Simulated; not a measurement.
# HfLi2F6, PBEsol with spin-orbit coupling: a self-consistent calculation at fixed positions

Program: an electronic-structure code (development build), plane waves with its own PAW datasets. The cell is strained, with displaced atoms. It was generated, and needn't be a real material.

## Input

Lengths are in Å, energies in eV and positions fractional. Keys for the starting density, mixing and convergence are left out.

```yaml
crystal:
  lattice:
    - [2.486093, 4.27733, -0.075493]
    - [-2.671964, 4.384643, -0.13769]
    - [0.058072, -0.114919, 4.786066]
  atoms:
    - { symbol: Hf, position: [0.003957, 0.997883, 0.008326] }
    - { symbol: Li, position: [0.331915, 0.327377, 0.505554] }
    - { symbol: Li, position: [0.66051, 0.674096, 0.498104] }
    - { symbol: F, position: [0.997172, 0.321925, 0.255093] }
    - { symbol: F, position: [0.681729, 0.001786, 0.261877] }
    - { symbol: F, position: [0.320511, 0.684036, 0.252885] }
    - { symbol: F, position: [0.677169, 0.320925, 0.73931] }
    - { symbol: F, position: [0.327306, 0.000467, 0.74152] }
    - { symbol: F, position: [0.010523, 0.664676, 0.740619] }
kpoints:
  mp_grid: { grid: [4, 4, 4], shift: [0.5, 0.5, 0.0] }
magnetization:
  noncollinear: true
  spin_orbit: true
scf:
  occupations: { method: fermi_dirac, width: 0.0315 }
hamiltonian:
  pseudopotentials: { kind: paw_fr }
  xc: pbesol
basis:
  ecutwfc: 420
```

## Result

- Free energy: -20838.7785 eV per cell, -2315.4198 eV per atom (its zero depends on the PAW datasets)
- Energy extrapolated to zero smearing: -20838.7785 eV per cell
- Valence electrons: 74
- k-points at the start of the run: 32
- Spin: spinor wavefunctions, with every site's spin moment under 0.01 μB

Electrons near each atom are the smooth valence density's integral over a sphere (radii in Å: Hf 1.40, Li 1.40, F 0.96). The spheres may overlap, only waves up to 11 Å⁻¹ are summed, and the values aren't ionic charges.

| Atom | Electrons |
|---|---|
| Hf 1 | 24.24 |
| Li 2 | 3.24 |
| Li 3 | 3.18 |
| F 4 | 6.75 |
| F 5 | 6.73 |
| F 6 | 6.73 |
| F 7 | 6.70 |
| F 8 | 6.72 |
| F 9 | 6.72 |

Long-wave Fourier components of the smooth valence density, as its integral over the cell times exp(-iG·r), in electrons:

| h k l | d, Å | Re | Im |
|---|---|---|---|
| 0 0 1 | 4.781 | 14.8 | -1.00 |
| 0 1 0 | 4.510 | 20.3 | 0.02 |
| 1 0 0 | 4.349 | 19.9 | -0.75 |
| 1 1 0 | 4.324 | 19.9 | -0.28 |
| 0 1 -1 | 3.357 | 19.4 | 1.95 |
| 1 1 -1 | 3.286 | 20.5 | 1.11 |
| 1 0 -1 | 3.225 | 19.4 | 0.60 |
| 0 1 1 | 3.210 | 19.8 | -1.19 |
| 1 0 1 | 3.209 | 20.3 | -2.10 |
| 1 1 1 | 3.133 | 19.4 | -1.93 |
| 1 -1 0 | 2.577 | 3.06 | -0.22 |
| 1 2 0 | 2.562 | 4.81 | -0.01 |
| 2 1 0 | 2.473 | 4.23 | 0.01 |
| 0 0 2 | 2.390 | -10.4 | -2.14 |

This state isn't known to be the ground state.
